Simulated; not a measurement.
# CdK2Cl6, PBE: a self-consistent calculation at fixed positions

Program: an electronic-structure code (development build), plane waves with its own PAW datasets. The cell is a known structure type with other elements put in, then strained and with its atoms displaced. It was generated, and needn't be a real material.

## Input

Lengths are in Å, energies in eV and positions fractional. Keys for the starting density, mixing and convergence are left out.

```yaml
crystal:
  lattice:
    - [-0.024972, 5.107261, 5.080638]
    - [5.143477, 0.011628, 5.044038]
    - [5.07645, 5.003634, 0.078655]
  atoms:
    - { symbol: Cd, position: [0.031296, 0.016212, 0.989177] }
    - { symbol: K, position: [0.258743, 0.250912, 0.25506] }
    - { symbol: K, position: [0.730872, 0.747478, 0.77301] }
    - { symbol: Cl, position: [0.746597, 0.241038, 0.24335] }
    - { symbol: Cl, position: [0.23129, 0.773525, 0.249944] }
    - { symbol: Cl, position: [0.239021, 0.762754, 0.7545] }
    - { symbol: Cl, position: [0.740234, 0.244321, 0.768897] }
    - { symbol: Cl, position: [0.254104, 0.241128, 0.750615] }
    - { symbol: Cl, position: [0.765373, 0.739453, 0.250878] }
kpoints:
  mp_grid: { grid: [3, 3, 3], shift: [0.5, 0.0, 0.5] }
magnetization:
  spin_polarized: false
scf:
  occupations: { method: fermi_dirac }
  lower_state_search: "off"
hamiltonian:
  pseudopotentials: { kind: paw }
  xc: pbe
basis:
  ecutwfc: 420
```

## Result

- Free energy: -17816.1385 eV per cell, -1979.5709 eV per atom (its zero depends on the PAW datasets)
- Energy extrapolated to zero smearing: -17815.9780 eV per cell
- Valence electrons: 80
- k-points at the start of the run: 14
- Spin: not polarised

Electrons near each atom are the smooth valence density's integral over a sphere (radii in Å: Cd 1.40, K 1.40, Cl 1.28). The spheres may overlap, only waves up to 11 Å⁻¹ are summed, and the values aren't ionic charges.

| Atom | Electrons |
|---|---|
| Cd 1 | 18.96 |
| K 2 | 7.78 |
| K 3 | 7.78 |
| Cl 4 | 6.14 |
| Cl 5 | 6.19 |
| Cl 6 | 6.12 |
| Cl 7 | 6.09 |
| Cl 8 | 6.24 |
| Cl 9 | 6.06 |

Long-wave Fourier components of the smooth valence density, as its integral over the cell times exp(-iG·r), in electrons:

| h k l | d, Å | Re | Im |
|---|---|---|---|
| 1 0 0 | 5.912 | 17.0 | -3.46 |
| 1 1 1 | 5.874 | 19.0 | -4.00 |
| 0 1 0 | 5.853 | 19.2 | -1.85 |
| 0 0 1 | 5.752 | 19.4 | 1.07 |
| 0 1 1 | 5.122 | 14.2 | -0.01 |
| 1 0 1 | 5.048 | 14.0 | -1.89 |
| 1 1 0 | 5.022 | 13.4 | -4.77 |
| 1 -1 0 | 3.628 | 17.7 | -3.94 |
| 2 1 1 | 3.602 | 16.3 | -5.64 |
| 1 2 1 | 3.601 | 16.9 | -6.84 |
| 1 0 -1 | 3.570 | 16.8 | -1.08 |
| 1 1 2 | 3.563 | 17.4 | -3.75 |
| 0 1 -1 | 3.520 | 17.3 | -2.18 |
| 0 2 1 | 3.095 | 12.7 | -1.97 |

This state isn't known to be the ground state.
